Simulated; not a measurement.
# Cd3Ge2Au8K2, a composed functional: a self-consistent calculation at fixed positions

Program: an electronic-structure code (development build), plane waves with its own PAW datasets. The cell is a known structure type with other elements put in, at an estimated volume. It was generated, and needn't be a real material.

## Input

Lengths are in Å, energies in eV and positions fractional. Keys for the starting density, mixing and convergence are left out.

```yaml
crystal:
  lattice:
    - [4.761615, 4.149217, 0.0]
    - [4.761615, -4.149217, 0.0]
    - [0.775422, 0.0, -9.56032]
  atoms:
    - { symbol: Cd, position: [0.63938, 0.36062, 0.5] }
    - { symbol: Cd, position: [0.15704, 0.84296, 0.5] }
    - { symbol: Cd, position: [0.47977, 0.52023, 0.0] }
    - { symbol: Ge, position: [0.10308, 0.42846, 0.27003] }
    - { symbol: Ge, position: [0.57154, 0.89692, 0.72997] }
    - { symbol: Au, position: [0.226, 0.2706, 0.4598] }
    - { symbol: Au, position: [0.7294, 0.774, 0.5402] }
    - { symbol: Au, position: [0.248, 0.2766, 0.0777] }
    - { symbol: Au, position: [0.7234, 0.752, 0.9223] }
    - { symbol: Au, position: [0.7606, 0.3964, 0.2591] }
    - { symbol: Au, position: [0.6036, 0.2394, 0.7409] }
    - { symbol: Au, position: [0.1622, 0.7646, 0.2555] }
    - { symbol: Au, position: [0.2354, 0.8378, 0.7445] }
    - { symbol: K, position: [0.6326, 0.936, 0.2286] }
    - { symbol: K, position: [0.064, 0.3674, 0.7714] }
kpoints:
  mp_grid: { grid: [3, 3, 2], shift: [0.0, 0.0, 0.0] }
magnetization:
  spin_polarized: false
scf:
  occupations: { method: methfessel_paxton, width: 0.0136 }
  lower_state_search: "off"
hamiltonian:
  pseudopotentials: { kind: paw }
  xc: { exchange: { rpw86: 0.53, rpbe: 0.47 }, correlation: lda }
basis:
  ecutwfc: 420
```

## Result

- Free energy: -143176.1607 eV per cell, -9545.0774 eV per atom (its zero depends on the PAW datasets)
- Energy extrapolated to zero smearing: -143176.1608 eV per cell
- Valence electrons: 258
- k-points at the start of the run: 8
- Spin: not polarised

Electrons near each atom are the smooth valence density's integral over a sphere (radii in Å: Cd 1.40, Ge 1.40, Au 1.40, K 1.40). The spheres may overlap, only waves up to 11 Å⁻¹ are summed, and the values aren't ionic charges.

| Atom | Electrons |
|---|---|
| Cd 1 | 19.11 |
| Cd 2 | 19.07 |
| Cd 3 | 19.15 |
| Ge 4 | 14.33 |
| Ge 5 | 14.33 |
| Au 6 | 18.07 |
| Au 7 | 18.07 |
| Au 8 | 18.12 |
| Au 9 | 18.12 |
| Au 10 | 18.11 |
| Au 11 | 18.11 |
| Au 12 | 18.09 |
| Au 13 | 18.09 |
| K 14 | 7.89 |
| K 15 | 7.89 |

Long-wave Fourier components of the smooth valence density, as its integral over the cell times exp(-iG·r), in electrons:

| h k l | d, Å | Re | Im |
|---|---|---|---|
| 0 0 1 | 9.560 | -26.5 | 0.00 |
| 0 1 0 | 6.247 | -23.0 | 7.25 |
| 1 0 0 | 6.247 | -23.0 | -7.25 |
| 0 1 1 | 5.362 | -36.4 | 33.8 |
| 1 0 1 | 5.362 | -36.4 | -33.8 |
| 0 1 -1 | 5.107 | 1.44 | -31.0 |
| 1 0 -1 | 5.107 | 1.44 | 31.0 |
| 0 0 2 | 4.780 | -2.78 | 0.00 |
| 1 1 0 | 4.746 | -1.84 | 0.00 |
| 1 1 1 | 4.395 | -13.9 | 0.00 |
| 1 -1 0 | 4.149 | 6.12 | -20.6 |
| 1 1 -1 | 4.120 | -14.0 | 0.00 |
| 0 1 2 | 3.898 | -22.4 | -9.04 |
| 1 0 2 | 3.898 | -22.4 | 9.04 |

This state isn't known to be the ground state.
